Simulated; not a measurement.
# Ge4Rh4Lu4, PBE: a self-consistent calculation at fixed positions

Program: an electronic-structure code (development build), plane waves with its own PAW datasets. The cell is a slab in vacuum. It was generated, and needn't be a real material.

## Input

Lengths are in Å, energies in eV and positions fractional. Keys for the starting density, mixing and convergence are left out.

```yaml
crystal:
  lattice:
    - [7.47046, 0.0, 0.0]
    - [0.011891, 6.628209, 0.0]
    - [0.0, 0.0, 19.25765715]
  atoms:
    - { symbol: Ge, position: [0.599221, 0.789014, 0.44138287] }
    - { symbol: Ge, position: [0.090689, 0.696456, 0.55861713] }
    - { symbol: Ge, position: [0.901067, 0.277218, 0.45076118] }
    - { symbol: Ge, position: [0.392993, 0.178646, 0.55646253] }
    - { symbol: Rh, position: [0.566713, 0.152562, 0.44227928] }
    - { symbol: Rh, position: [0.041451, 0.345436, 0.55543028] }
    - { symbol: Rh, position: [0.934577, 0.665115, 0.44888767] }
    - { symbol: Rh, position: [0.435831, 0.828149, 0.55381365] }
    - { symbol: Lu, position: [0.300511, 0.484732, 0.44456098] }
    - { symbol: Lu, position: [0.774241, 0.993917, 0.55410282] }
    - { symbol: Lu, position: [0.202203, 0.003632, 0.44595771] }
    - { symbol: Lu, position: [0.676825, 0.494172, 0.54672377] }
kpoints:
  mp_grid: { grid: [3, 3, 1], shift: [0.5, 0.5, 0.0] }
magnetization:
  spin_polarized: false
scf:
  occupations: { method: gaussian, width: 0.0281 }
  lower_state_search: "off"
hamiltonian:
  pseudopotentials: { kind: paw }
  xc: pbe
efield:
  axis: 3
  dipole_correction: true
basis:
  ecutwfc: 420
```

## Result

- Free energy: -101721.7100 eV per cell, -8476.8092 eV per atom (its zero depends on the PAW datasets)
- Energy extrapolated to zero smearing: -101721.7057 eV per cell
- Valence electrons: 224
- k-points at the start of the run: 5
- Spin: not polarised

Electrons near each atom are the smooth valence density's integral over a sphere (radii in Å: Ge 1.40, Rh 1.40, Lu 1.40). The spheres may overlap, only waves up to 11 Å⁻¹ are summed, and the values aren't ionic charges.

| Atom | Electrons |
|---|---|
| Ge 1 | 13.10 |
| Ge 2 | 13.08 |
| Ge 3 | 13.17 |
| Ge 4 | 13.11 |
| Rh 5 | 16.32 |
| Rh 6 | 16.34 |
| Rh 7 | 16.27 |
| Rh 8 | 16.38 |
| Lu 9 | 22.82 |
| Lu 10 | 22.89 |
| Lu 11 | 22.86 |
| Lu 12 | 22.88 |

Long-wave Fourier components of the smooth valence density, as the integral over the cell of the density times exp(-iG·r), in electrons:

| h k l | d, Å | Re | Im |
|---|---|---|---|
| 0 0 1 | 19.258 | -209 | -0.63 |
| 0 0 2 | 9.629 | 166 | 1.04 |
| 1 0 0 | 7.470 | -5.57 | 2.07 |
| 1 0 1 | 6.965 | -4.94 | -2.08 |
| 1 0 -1 | 6.965 | 15.0 | -2.69 |
| 0 1 0 | 6.628 | 1.94 | -0.80 |
| 0 0 3 | 6.419 | -106 | -1.07 |
| 0 1 1 | 6.267 | -2.55 | 0.70 |
| 0 1 -1 | 6.267 | -0.32 | 0.98 |
| 1 0 2 | 5.902 | 15.1 | 3.10 |
| 1 0 -2 | 5.902 | -22.2 | 3.32 |
| 0 1 2 | 5.460 | 2.11 | -0.62 |
| 0 1 -2 | 5.460 | -1.99 | -1.25 |
| 1 1 0 | 4.962 | -15.4 | -0.17 |

This state isn't known to be the ground state.
